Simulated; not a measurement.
# Hg4Cu2Hf2, a composed functional: a self-consistent calculation at fixed positions

Program: an electronic-structure code (development build), plane waves with its own PAW datasets. The cell is strained, with displaced atoms. It was generated, and needn't be a real material.

## Input

Lengths are in Å, energies in eV and positions fractional. Keys for the starting density, mixing and convergence are left out.

```yaml
crystal:
  lattice:
    - [-3.474768, 6.817698, 3.446973]
    - [3.500541, 0.024014, 3.424717]
    - [3.491112, 3.400299, 0.033443]
  atoms:
    - { symbol: Hg, position: [0.980321, 0.945987, 0.007513] }
    - { symbol: Hg, position: [0.452836, 0.51604, 0.000673] }
    - { symbol: Hg, position: [0.350425, 0.110898, 0.742418] }
    - { symbol: Hg, position: [0.892404, 0.605305, 0.759206] }
    - { symbol: Cu, position: [0.240917, 0.744892, 0.488231] }
    - { symbol: Cu, position: [0.740866, 0.24206, 0.503754] }
    - { symbol: Hf, position: [0.138677, 0.429526, 0.249439] }
    - { symbol: Hf, position: [0.632968, 0.865862, 0.231951] }
kpoints:
  mp_grid: { grid: [1, 3, 3], shift: [0, 0, 0] }
magnetization:
  spin_polarized: false
scf:
  occupations: { method: fermi_dirac }
hamiltonian:
  pseudopotentials: { kind: paw }
  xc: { preset: r2scan0, exx: 0.075 }
basis:
  ecutwfc: 500
```

## Result

The hybrid ran on the mesh above. Its free energy and density were then corrected to a 3×5×5 mesh, by adding the change that an r2SCAN run showed between the two meshes.

- Free energy: -100029.8672 eV per cell, -12503.7334 eV per atom (its zero depends on the PAW datasets)
- Valence electrons: 170
- k-points at the start of the run: 5
- Spin: not polarised

Electrons near each atom are the smooth valence density's integral over a sphere (radii in Å: Hg 1.40, Cu 1.40, Hf 1.40). The spheres may overlap, only waves up to 11 Å⁻¹ are summed, and the values aren't ionic charges.

| Atom | Electrons |
|---|---|
| Hg 1 | 18.84 |
| Hg 2 | 18.83 |
| Hg 3 | 18.64 |
| Hg 4 | 18.63 |
| Cu 5 | 18.49 |
| Cu 6 | 18.37 |
| Hf 7 | 23.95 |
| Hf 8 | 23.64 |

Long-wave Fourier components of the smooth valence density, as its integral over the cell times exp(-iG·r), in electrons:

| h k l | d, Å | Re | Im |
|---|---|---|---|
| 1 0 0 | 7.944 | 3.54 | -7.06 |
| 0 1 1 | 4.203 | 7.89 | 13.6 |
| 0 1 0 | 4.115 | -5.81 | 12.8 |
| 1 0 1 | 4.094 | 0.79 | 2.77 |
| 1 1 1 | 3.992 | 6.17 | 13.7 |
| 2 0 0 | 3.972 | -11.9 | -2.34 |
| 1 -1 0 | 3.954 | -9.23 | 11.8 |
| 0 0 1 | 3.939 | 0.26 | -11.5 |
| 1 -1 -1 | 3.489 | -6.77 | 4.44 |
| 1 1 0 | 3.413 | -6.26 | 16.1 |
| 2 0 1 | 3.398 | -7.75 | 16.6 |
| 2 -1 0 | 3.153 | -6.89 | -10.2 |
| 2 1 1 | 3.152 | -0.51 | -14.5 |
| 1 0 -1 | 3.148 | -0.28 | -2.01 |

This state isn't known to be the ground state.
